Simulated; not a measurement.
# Hf4Si4Ni4, PBEsol: a self-consistent calculation at fixed positions

Program: an electronic-structure code (development build), plane waves with its own PAW datasets. The cell is disordered. It was generated, and needn't be a real material.

## Input

Lengths are in Å, energies in eV and positions fractional. Keys for the starting density, mixing and convergence are left out.

```yaml
crystal:
  lattice:
    - [5.98302, 0.160189, -0.563084]
    - [0.77522, 5.193739, 0.094116]
    - [1.349349, -0.652318, 6.314326]
  atoms:
    - { symbol: Hf, position: [0.455666, 0.576071, 0.947765] }
    - { symbol: Hf, position: [0.594826, 0.934452, 0.633389] }
    - { symbol: Hf, position: [0.807643, 0.136782, 0.037762] }
    - { symbol: Hf, position: [0.980988, 0.601545, 0.842127] }
    - { symbol: Si, position: [0.227563, 0.145975, 0.881467] }
    - { symbol: Si, position: [0.914377, 0.210832, 0.6107] }
    - { symbol: Si, position: [0.656831, 0.769016, 0.24084] }
    - { symbol: Si, position: [0.188148, 0.861344, 0.568688] }
    - { symbol: Ni, position: [0.111767, 0.823676, 0.228653] }
    - { symbol: Ni, position: [0.373417, 0.128947, 0.197327] }
    - { symbol: Ni, position: [0.566019, 0.435386, 0.53273] }
    - { symbol: Ni, position: [0.011393, 0.398862, 0.307474] }
kpoints:
  mp_grid: { grid: [3, 4, 3], shift: [0.0, 0.0, 0.5] }
magnetization:
  spin_polarized: false
scf:
  occupations: { method: fermi_dirac, width: 0.0444 }
  lower_state_search: "off"
hamiltonian:
  pseudopotentials: { kind: paw }
  xc: pbesol
basis:
  ecutwfc: 420
```

## Result

- Free energy: -88097.3560 eV per cell, -7341.4463 eV per atom (its zero depends on the PAW datasets)
- Energy extrapolated to zero smearing: -88097.3218 eV per cell
- Valence electrons: 192
- k-points at the start of the run: 19
- Spin: not polarised

Electrons near each atom are the smooth valence density's integral over a sphere (radii in Å: Hf 1.40, Si 1.40, Ni 1.38). The spheres may overlap, only waves up to 11 Å⁻¹ are summed, and the values aren't ionic charges.

| Atom | Electrons |
|---|---|
| Hf 1 | 24.06 |
| Hf 2 | 24.23 |
| Hf 3 | 24.16 |
| Hf 4 | 24.18 |
| Si 5 | 3.64 |
| Si 6 | 3.80 |
| Si 7 | 3.50 |
| Si 8 | 3.63 |
| Ni 9 | 17.71 |
| Ni 10 | 17.75 |
| Ni 11 | 17.54 |
| Ni 12 | 17.57 |

Long-wave Fourier components of the smooth valence density, as the integral over the cell of the density times exp(-iG·r), in electrons:

| h k l | d, Å | Re | Im |
|---|---|---|---|
| 0 0 1 | 6.431 | 24.8 | -3.49 |
| 1 0 0 | 5.877 | -5.38 | 12.1 |
| 0 1 0 | 5.161 | -8.02 | 2.22 |
| 1 0 1 | 4.634 | -8.17 | -24.0 |
| 1 1 0 | 4.275 | 2.61 | 10.4 |
| 0 1 -1 | 4.175 | 19.5 | 17.0 |
| 1 0 -1 | 4.093 | 39.1 | 15.5 |
| 0 1 1 | 3.890 | -26.8 | -13.8 |
| 1 1 1 | 3.611 | 14.7 | 0.73 |
| 1 -1 0 | 3.574 | -22.2 | 3.54 |
| 1 1 -1 | 3.511 | 30.7 | 18.8 |
| 1 -1 1 | 3.305 | -17.3 | 12.5 |
| 0 0 2 | 3.216 | -1.10 | -8.53 |
| 1 0 2 | 2.981 | -22.6 | 62.3 |

This state isn't known to be the ground state. Spin polarisation was switched off, and a magnetic state may lie much lower.
